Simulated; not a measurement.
# TlAlF4, PBE: a self-consistent calculation at fixed positions

Program: an electronic-structure code (development build), plane waves with its own PAW datasets. The cell is a known structure type with other elements put in, at an estimated volume, with no exact symmetry. It was generated, and needn't be a real material.

## Input

Lengths are in Å, energies in eV and positions fractional. Keys for the starting density, mixing and convergence are left out.

```yaml
crystal:
  lattice:
    - [3.48242333, -0.00437829, 0.00706385]
    - [-0.00437829, 3.49877967, 0.01834003]
    - [0.01246498, 0.03236175, 6.19625528]
  atoms:
    - { symbol: Tl, position: [0.004961, 0.939999, 0.941064] }
    - { symbol: Al, position: [0.54587, 0.504986, 0.52124] }
    - { symbol: F, position: [0.475004, 0.034408, 0.52198] }
    - { symbol: F, position: [0.955064, 0.513568, 0.511376] }
    - { symbol: F, position: [0.461597, 0.499825, 0.201227] }
    - { symbol: F, position: [0.448691, 0.499129, 0.772182] }
kpoints:
  mp_grid: { grid: [5, 5, 3], shift: [0.5, 0.0, 0.0] }
magnetization:
  spin_polarized: false
scf:
  occupations: { method: gaussian, width: 0.1921 }
hamiltonian:
  pseudopotentials: { kind: paw }
  xc: pbe
basis:
  ecutwfc: 420
```

## Result

- Free energy: -15218.5078 eV per cell, -2536.4180 eV per atom (its zero depends on the PAW datasets)
- Energy extrapolated to zero smearing: -15218.5078 eV per cell
- Valence electrons: 44
- k-points at the start of the run: 38
- Spin: not polarised

Electrons near each atom are the smooth valence density's integral over a sphere (radii in Å: Tl 1.40, Al 1.40, F 0.96). The spheres may overlap, only waves up to 11 Å⁻¹ are summed, and the values aren't ionic charges.

| Atom | Electrons |
|---|---|
| Tl 1 | 11.18 |
| Al 2 | 7.41 |
| F 3 | 6.88 |
| F 4 | 6.95 |
| F 5 | 6.69 |
| F 6 | 6.87 |

Long-wave Fourier components of the smooth valence density, as its integral over the cell times exp(-iG·r), in electrons:

| h k l | d, Å | Re | Im |
|---|---|---|---|
| 0 0 1 | 6.196 | -1.96 | 5.74 |
| 0 1 0 | 3.499 | -5.23 | 2.10 |
| 1 0 0 | 3.482 | -4.22 | -2.51 |
| 0 0 2 | 3.098 | 6.64 | 0.64 |
| 0 1 1 | 3.060 | 3.52 | 5.59 |
| 1 0 1 | 3.041 | 5.23 | 0.36 |
| 0 1 -1 | 3.033 | 5.02 | 0.63 |
| 1 0 -1 | 3.030 | 4.16 | -3.72 |
| 1 -1 0 | 2.471 | 5.42 | -3.15 |
| 1 1 0 | 2.465 | 4.92 | 3.82 |
| 0 1 2 | 2.332 | 10.0 | 4.86 |
| 1 0 2 | 2.319 | 11.5 | 8.37 |
| 1 0 -2 | 2.310 | 11.7 | -2.50 |
| 0 1 -2 | 2.307 | 12.8 | -3.25 |

This state isn't known to be the ground state.
